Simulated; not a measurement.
# Pt4Ge4, a composed functional: a self-consistent calculation at fixed positions

Program: an electronic-structure code (development build), plane waves with its own PAW datasets. The cell is a slab in vacuum. It was generated, and needn't be a real material.

## Input

Lengths are in Å, energies in eV and positions fractional. Keys for the starting density, mixing and convergence are left out.

```yaml
crystal:
  lattice:
    - [3.600558, 0.0, 0.0]
    - [-0.221004, -8.201748, 0.0]
    - [0.0, 0.0, 19.75881937]
  atoms:
    - { symbol: Pt, position: [0.266859, 0.887929, 0.4370226] }
    - { symbol: Pt, position: [0.697058, 0.565935, 0.56526026] }
    - { symbol: Pt, position: [0.72437, 0.416364, 0.43018765] }
    - { symbol: Pt, position: [0.205218, 0.071739, 0.56981235] }
    - { symbol: Ge, position: [0.198259, 0.790265, 0.56212283] }
    - { symbol: Ge, position: [0.744969, 0.691791, 0.44319236] }
    - { symbol: Ge, position: [0.734944, 0.089556, 0.48455676] }
    - { symbol: Ge, position: [0.213115, 0.361214, 0.5164599] }
kpoints:
  mp_grid: { grid: [5, 3, 1], shift: [0.5, 0.0, 0.0] }
magnetization:
  spin_polarized: false
scf:
  occupations: { method: cold, width: 0.1588 }
  lower_state_search: "off"
hamiltonian:
  pseudopotentials: { kind: paw }
  xc: { exchange: { pbe: 0.3, rpbe: 0.7 }, correlation: lda }
efield:
  axis: 3
  dipole_correction: true
basis:
  ecutwfc: 420
```

## Result

- Free energy: -67834.8887 eV per cell, -8479.3611 eV per atom (its zero depends on the PAW datasets)
- Energy extrapolated to zero smearing: -67834.8886 eV per cell
- Valence electrons: 128
- k-points at the start of the run: 8
- Spin: not polarised

Electrons near each atom are the smooth valence density's integral over a sphere (radii in Å: Pt 1.40, Ge 1.40). The spheres may overlap, only waves up to 11 Å⁻¹ are summed, and the values aren't ionic charges.

| Atom | Electrons |
|---|---|
| Pt 1 | 17.15 |
| Pt 2 | 17.04 |
| Pt 3 | 17.07 |
| Pt 4 | 17.15 |
| Ge 5 | 13.10 |
| Ge 6 | 13.33 |
| Ge 7 | 13.08 |
| Ge 8 | 13.07 |

Long-wave Fourier components of the smooth valence density, as its integral over the cell times exp(-iG·r), in electrons:

| h k l | d, Å | Re | Im |
|---|---|---|---|
| 0 0 1 | 19.759 | -118 | 0.75 |
| 0 0 2 | 9.879 | 91.3 | -1.16 |
| 0 1 0 | 8.202 | -0.76 | 9.82 |
| 0 1 1 | 7.575 | 1.29 | -5.73 |
| 0 1 -1 | 7.575 | -0.34 | -10.6 |
| 0 0 3 | 6.586 | -54.7 | 1.03 |
| 0 1 2 | 6.311 | -1.35 | -0.17 |
| 0 1 -2 | 6.311 | 1.92 | 7.40 |
| 0 1 3 | 5.135 | 1.16 | 6.24 |
| 0 1 -3 | 5.135 | -3.75 | -0.47 |
| 0 0 4 | 4.940 | 17.2 | -0.36 |
| 0 1 4 | 4.231 | -0.91 | -11.2 |
| 0 1 -4 | 4.231 | 5.51 | -8.91 |
| 0 2 0 | 4.101 | 11.4 | 3.38 |

This state isn't known to be the ground state.
